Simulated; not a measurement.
# Ho2ScF6Zr, r2SCAN: a self-consistent calculation at fixed positions

Program: an electronic-structure code (development build), plane waves with its own PAW datasets. The cell is a known structure type with other elements put in, at an estimated volume. It was generated, and needn't be a real material.

## Input

Lengths are in Å, energies in eV and positions fractional. Keys for the starting density, mixing and convergence are left out.

```yaml
crystal:
  lattice:
    - [0.0, 4.053805, 4.053805]
    - [4.053805, 0.0, 4.053805]
    - [4.053805, 4.053805, 0.0]
  atoms:
    - { symbol: Ho, position: [0.25, 0.25, 0.25] }
    - { symbol: Ho, position: [0.75, 0.75, 0.75] }
    - { symbol: Sc, position: [0.0, 0.0, 0.0] }
    - { symbol: F, position: [0.7658, 0.2342, 0.2342] }
    - { symbol: F, position: [0.2342, 0.7658, 0.2342] }
    - { symbol: F, position: [0.2342, 0.7658, 0.7658] }
    - { symbol: F, position: [0.7658, 0.2342, 0.7658] }
    - { symbol: F, position: [0.2342, 0.2342, 0.7658] }
    - { symbol: F, position: [0.7658, 0.7658, 0.2342] }
    - { symbol: Zr, position: [0.5, 0.5, 0.5] }
kpoints:
  mp_grid: { grid: [4, 4, 4], shift: [0.0, 0.0, 0.0] }
magnetization:
  spin_polarized: false
scf:
  occupations: { method: fermi_dirac, width: 0.0118 }
  lower_state_search: standard
hamiltonian:
  pseudopotentials: { kind: paw }
  xc: r2scan
basis:
  ecutwfc: 500
```

## Result

- Free energy: -33856.0301 eV per cell, -3385.6030 eV per atom (its zero depends on the PAW datasets)
- Energy extrapolated to zero smearing: -33856.0118 eV per cell
- Valence electrons: 107
- k-points at the start of the run: 36 (the crystal's symmetry wasn't imposed)
- Spin: not polarised

Electrons near each atom are the smooth valence density's integral over a sphere (radii in Å: Ho 1.40, Sc 1.40, F 0.96, Zr 1.40). The spheres may overlap, only waves up to 11 Å⁻¹ are summed, and the values aren't ionic charges.

| Atom | Electrons |
|---|---|
| Ho 1 | 19.04 |
| Ho 2 | 19.04 |
| Sc 3 | 11.42 |
| F 4 | 6.83 |
| F 5 | 6.83 |
| F 6 | 6.83 |
| F 7 | 6.82 |
| F 8 | 6.82 |
| F 9 | 6.83 |
| Zr 10 | 10.54 |

Long-wave Fourier components of the smooth valence density, as its integral over the cell times exp(-iG·r), in electrons:

| h k l | d, Å | Re | Im |
|---|---|---|---|
| 0 0 1 | 4.681 | 3.43 | 0.00 |
| 0 1 0 | 4.681 | 3.43 | 0.00 |
| 1 0 0 | 4.681 | 3.43 | 0.00 |
| 1 1 1 | 4.681 | 3.43 | 0.00 |
| 0 1 1 | 4.054 | -4.00 | 0.00 |
| 1 0 1 | 4.054 | -4.00 | -0.01 |
| 1 1 0 | 4.054 | -4.00 | 0.01 |
| 0 1 -1 | 2.866 | 28.3 | 0.01 |
| 1 0 -1 | 2.866 | 28.3 | 0.00 |
| 1 1 2 | 2.866 | 28.3 | 0.00 |
| 1 -1 0 | 2.866 | 28.3 | 0.00 |
| 1 2 1 | 2.866 | 28.3 | 0.00 |
| 2 1 1 | 2.866 | 28.3 | 0.00 |
| 1 1 -1 | 2.445 | -0.18 | 0.00 |

This state isn't known to be the ground state.
